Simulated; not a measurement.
# Lu2O8Ga2, r2SCAN: a self-consistent calculation at fixed positions

Program: an electronic-structure code (development build), plane waves with its own PAW datasets. The cell is a slab in vacuum. It was generated, and needn't be a real material.

## Input

Lengths are in Å, energies in eV and positions fractional. Keys for the starting density, mixing and convergence are left out.

```yaml
crystal:
  lattice:
    - [5.814154, 0.0, 0.0]
    - [-1.394403, -5.973522, 0.0]
    - [0.0, 0.0, 17.940707]
  atoms:
    - { symbol: Lu, position: [0.131527, 0.854006, 0.103269] }
    - { symbol: Lu, position: [0.733458, 0.259985, 0.175446] }
    - { symbol: O, position: [0.438198, 0.894148, 0.196563] }
    - { symbol: O, position: [0.947485, 0.012664, 0.21514] }
    - { symbol: O, position: [0.073029, 0.524652, 0.196802] }
    - { symbol: O, position: [0.371823, 0.629233, 0.03603] }
    - { symbol: O, position: [0.428813, 0.196134, 0.081578] }
    - { symbol: O, position: [0.487166, 0.470979, 0.239309] }
    - { symbol: O, position: [0.78601, 0.560776, 0.083135] }
    - { symbol: O, position: [0.893732, 0.08782, 0.059619] }
    - { symbol: Ga, position: [0.32954, 0.660773, 0.240001] }
    - { symbol: Ga, position: [0.544339, 0.441809, 0.035177] }
kpoints:
  mp_grid: { grid: [3, 3, 1], shift: [0.5, 0.5, 0.0] }
magnetization:
  spin_polarized: false
scf:
  occupations: { method: methfessel_paxton, width: 0.0361 }
  lower_state_search: "off"
hamiltonian:
  pseudopotentials: { kind: paw }
  xc: r2scan
basis:
  ecutwfc: 500
```

## Result

- Free energy: -41610.0666 eV per cell, -3467.5056 eV per atom (its zero depends on the PAW datasets)
- Energy extrapolated to zero smearing: -41610.0660 eV per cell
- Valence electrons: 124
- k-points at the start of the run: 5
- Spin: not polarised

Electrons near each atom are the smooth valence density's integral over a sphere (radii in Å: Lu 1.40, O 0.95, Ga 1.40). The spheres may overlap, only waves up to 11 Å⁻¹ are summed, and the values aren't ionic charges.

| Atom | Electrons |
|---|---|
| Lu 1 | 22.58 |
| Lu 2 | 22.65 |
| O 3 | 5.76 |
| O 4 | 5.36 |
| O 5 | 5.68 |
| O 6 | 5.62 |
| O 7 | 5.69 |
| O 8 | 5.69 |
| O 9 | 5.73 |
| O 10 | 5.34 |
| Ga 11 | 14.51 |
| Ga 12 | 14.12 |

Long-wave Fourier components of the smooth valence density, as its integral over the cell times exp(-iG·r), in electrons:

| h k l | d, Å | Re | Im |
|---|---|---|---|
| 0 0 1 | 17.941 | 71.4 | -84.9 |
| 0 0 2 | 8.970 | -13.5 | -75.8 |
| 0 0 3 | 5.980 | -30.2 | -16.6 |
| 0 1 0 | 5.973 | -8.23 | 1.88 |
| 0 1 1 | 5.668 | -1.90 | 3.91 |
| 0 1 -1 | 5.668 | -3.02 | -3.10 |
| 1 0 0 | 5.662 | -7.53 | -1.94 |
| 1 0 1 | 5.399 | -3.15 | 2.72 |
| 1 0 -1 | 5.399 | -1.84 | -2.47 |
| 0 1 2 | 4.972 | -1.37 | -3.45 |
| 0 1 -2 | 4.972 | 2.37 | 7.80 |
| 1 0 2 | 4.788 | 2.54 | -7.67 |
| 1 0 -2 | 4.788 | -3.57 | 4.50 |
| 1 -1 0 | 4.674 | -17.5 | -16.2 |

This state isn't known to be the ground state.
